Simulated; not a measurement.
# I6Si2, r2SCANh: a self-consistent calculation at fixed positions

Program: an electronic-structure code (development build), plane waves with its own PAW datasets. The cell is strained, with displaced atoms. It was generated, and needn't be a real material.

## Input

Lengths are in Å, energies in eV and positions fractional. Keys for the starting density, mixing and convergence are left out.

```yaml
crystal:
  lattice:
    - [7.515078, 0.067528, -0.04302]
    - [-3.699058, 6.303031, -0.107138]
    - [-3.782496, 1.925009, 7.214414]
  atoms:
    - { symbol: I, position: [0.761723, 0.912503, 0.260655] }
    - { symbol: I, position: [0.092679, 0.590936, 0.258932] }
    - { symbol: I, position: [0.399274, 0.23386, 0.254134] }
    - { symbol: I, position: [0.243932, 0.098877, 0.732464] }
    - { symbol: I, position: [0.903606, 0.399658, 0.741162] }
    - { symbol: I, position: [0.597734, 0.764452, 0.744425] }
    - { symbol: Si, position: [0.059659, 0.950291, 0.159593] }
    - { symbol: Si, position: [0.953494, 0.055903, 0.844339] }
kpoints:
  mp_grid: { grid: [2, 2, 2], shift: [0, 0, 0] }
magnetization:
  spin_polarized: false
scf:
  occupations: { method: fermi_dirac }
hamiltonian:
  pseudopotentials: { kind: paw }
  xc: r2scanh
basis:
  ecutwfc: 500
```

## Result

The hybrid ran on the mesh above. Its free energy and density were then corrected to a 3×3×3 mesh, by adding the change that an r2SCAN run showed between the two meshes.

- Free energy: -46449.5033 eV per cell, -5806.1879 eV per atom (its zero depends on the PAW datasets)
- Valence electrons: 110
- k-points at the start of the run: 8
- Spin: not polarised

Electrons near each atom are the smooth valence density's integral over a sphere (radii in Å: I 1.40, Si 1.40). The spheres may overlap, only waves up to 11 Å⁻¹ are summed, and the values aren't ionic charges.

| Atom | Electrons |
|---|---|
| I 1 | 15.05 |
| I 2 | 15.08 |
| I 3 | 15.14 |
| I 4 | 15.06 |
| I 5 | 15.10 |
| I 6 | 15.10 |
| Si 7 | 3.44 |
| Si 8 | 3.40 |

Long-wave Fourier components of the smooth valence density, as its integral over the cell times exp(-iG·r), in electrons:

| h k l | d, Å | Re | Im |
|---|---|---|---|
| 0 0 1 | 7.231 | -1.88 | -0.09 |
| 1 0 0 | 6.185 | 7.46 | -0.17 |
| 0 1 0 | 6.147 | 8.39 | -1.65 |
| 1 -1 -1 | 6.130 | 7.02 | -0.02 |
| 1 0 -1 | 5.662 | 7.61 | 1.30 |
| 1 -1 0 | 5.547 | 6.93 | 0.81 |
| 0 1 1 | 5.372 | 6.51 | -0.09 |
| 0 1 -1 | 4.206 | -2.89 | 0.52 |
| 1 -1 -2 | 4.118 | 0.66 | -0.07 |
| 1 0 1 | 4.105 | -3.51 | -0.34 |
| 2 -1 -1 | 3.757 | -31.5 | 0.14 |
| 1 1 0 | 3.709 | -33.1 | -0.16 |
| 1 0 -2 | 3.664 | 0.03 | -0.40 |
| 1 -2 -1 | 3.652 | -31.6 | 0.49 |

This state isn't known to be the ground state.
